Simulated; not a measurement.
# AlO3, r2SCAN: a self-consistent calculation at fixed positions

Program: an electronic-structure code (development build), plane waves with its own PAW datasets. The system is an isolated atom, molecule or cluster in a periodic box.

## Input

Lengths are in Å, energies in eV and positions fractional. Keys for the starting density, mixing and convergence are left out.

```yaml
crystal:
  lattice:
    - [12.808566, 0.0, 0.0]
    - [0.0, 12.808566, 0.0]
    - [0.0, 0.0, 12.808566]
  atoms:
    - { symbol: Al, position: [0.5, 0.5, 0.5], spin: 1.0 }
    - { symbol: O, position: [0.635154856, 0.5, 0.5], spin: 0.0 }
    - { symbol: O, position: [0.432422572, 0.617047539, 0.5], spin: 0.0 }
    - { symbol: O, position: [0.432422572, 0.382952461, 0.5], spin: 0.0 }
kpoints:
  mp_grid: { grid: [1, 1, 1], shift: [0.0, 0.0, 0.0] }
magnetization:
  spin_polarized: true
scf:
  occupations: { method: fermi_dirac, width: 0.0566 }
hamiltonian:
  pseudopotentials: { kind: paw }
  xc: r2scan
basis:
  ecutwfc: 500
```

## Result

- Free energy: -2238.7949 eV per cell, -559.6987 eV per atom (its zero depends on the PAW datasets)
- Energy extrapolated to zero smearing: -2238.7949 eV per cell
- Valence electrons: 21
- k-points at the start of the run: 1 (the crystal's symmetry wasn't imposed)
- Spin: collinear
- Total spin moment of the cell: about -1.0 μB

Electrons near each atom are the smooth valence density's integral over a sphere (radii in Å: Al 1.40, O 0.95). The spheres may overlap, only waves up to 11 Å⁻¹ are summed, and the values aren't ionic charges. The spin moments are the program's own, from other spheres that don't overlap.

| Atom | Electrons | Spin moment, μB |
|---|---|---|
| Al 1 | 3.88 | 0.00 |
| O 2 | 5.43 | 0.71 |
| O 3 | 5.43 | -0.73 |
| O 4 | 5.43 | -0.73 |

Long-wave Fourier components of the smooth valence density, as its integral over the cell times exp(-iG·r), in electrons:

| h k l | d, Å | Re | Im |
|---|---|---|---|
| 0 0 1 | 12.809 | -20.4 | 0.00 |
| 0 1 0 | 12.809 | -17.2 | 0.00 |
| 1 0 0 | 12.809 | -17.2 | -0.47 |
| 0 1 1 | 9.057 | 16.8 | 0.00 |
| 0 1 -1 | 9.057 | 16.8 | 0.00 |
| 1 0 1 | 9.057 | 16.8 | 0.46 |
| 1 0 -1 | 9.057 | 16.8 | 0.46 |
| 1 1 0 | 9.057 | 13.9 | -0.88 |
| 1 -1 0 | 9.057 | 13.9 | -0.88 |
| 1 1 1 | 7.395 | -13.5 | 0.85 |
| 1 1 -1 | 7.395 | -13.5 | 0.86 |
| 1 -1 1 | 7.395 | -13.5 | 0.86 |
| 1 -1 -1 | 7.395 | -13.5 | 0.85 |
| 0 0 2 | 6.404 | 18.9 | 0.00 |

This state isn't known to be the ground state.
